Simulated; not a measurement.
# Ba2Br2F2, a composed functional: a self-consistent calculation at fixed positions

Program: an electronic-structure code (development build), plane waves with its own PAW datasets. The cell is strained, with displaced atoms. It was generated, and needn't be a real material.

## Input

Lengths are in Å, energies in eV and positions fractional. Keys for the starting density, mixing and convergence are left out.

```yaml
crystal:
  lattice:
    - [4.713823, -0.021775, -0.04651]
    - [-0.021775, 4.62808, 0.043393]
    - [-0.07677, 0.071625, 7.699777]
  atoms:
    - { symbol: Ba, position: [0.250636, 0.281586, 0.193605] }
    - { symbol: Ba, position: [0.66548, 0.77784, 0.794024] }
    - { symbol: Br, position: [0.232589, 0.223661, 0.682055] }
    - { symbol: Br, position: [0.770191, 0.817316, 0.346064] }
    - { symbol: F, position: [0.83187, 0.328374, 0.028365] }
    - { symbol: F, position: [0.199311, 0.860579, 0.024609] }
kpoints:
  mp_grid: { grid: [4, 4, 3], shift: [0.0, 0.0, 0.5] }
magnetization:
  spin_polarized: false
scf:
  occupations: { method: gaussian, width: 0.0663 }
  lower_state_search: "off"
hamiltonian:
  pseudopotentials: { kind: paw }
  xc:
    exchange: { pbe: { weight: 1.0, kappa: 1.193, mu: 0.2552 } }
    correlation: { pbe: { weight: 1.0, beta: 0.0471 } }
basis:
  ecutwfc: 420
```

## Result

- Free energy: -19273.7320 eV per cell, -3212.2887 eV per atom (its zero depends on the PAW datasets)
- Energy extrapolated to zero smearing: -19273.7320 eV per cell
- Valence electrons: 48
- k-points at the start of the run: 26
- Spin: not polarised

Electrons near each atom are the smooth valence density's integral over a sphere (radii in Å: Ba 1.40, Br 1.40, F 0.96). The spheres may overlap, only waves up to 11 Å⁻¹ are summed, and the values aren't ionic charges.

| Atom | Electrons |
|---|---|
| Ba 1 | 7.40 |
| Ba 2 | 7.31 |
| Br 3 | 6.15 |
| Br 4 | 6.13 |
| F 5 | 6.71 |
| F 6 | 6.71 |

Long-wave Fourier components of the smooth valence density, as its integral over the cell times exp(-iG·r), in electrons:

| h k l | d, Å | Re | Im |
|---|---|---|---|
| 0 0 1 | 7.698 | 12.4 | -1.66 |
| 1 0 0 | 4.713 | 3.34 | -1.39 |
| 0 1 0 | 4.627 | 3.82 | -1.12 |
| 1 0 -1 | 4.055 | 5.38 | 1.60 |
| 0 1 1 | 3.999 | -3.09 | -0.62 |
| 1 0 1 | 3.985 | 2.23 | -5.14 |
| 0 1 -1 | 3.934 | 2.26 | -2.46 |
| 0 0 2 | 3.849 | -0.53 | -3.90 |
| 1 -1 0 | 3.317 | 4.90 | -0.64 |
| 1 1 0 | 3.287 | -5.40 | -6.78 |
| 1 -1 -1 | 3.077 | -8.06 | -5.32 |
| 1 1 -1 | 3.024 | 5.90 | -5.56 |
| 1 1 1 | 3.022 | 11.3 | -9.16 |
| 1 -1 1 | 3.017 | -10.7 | -3.01 |

This state isn't known to be the ground state.
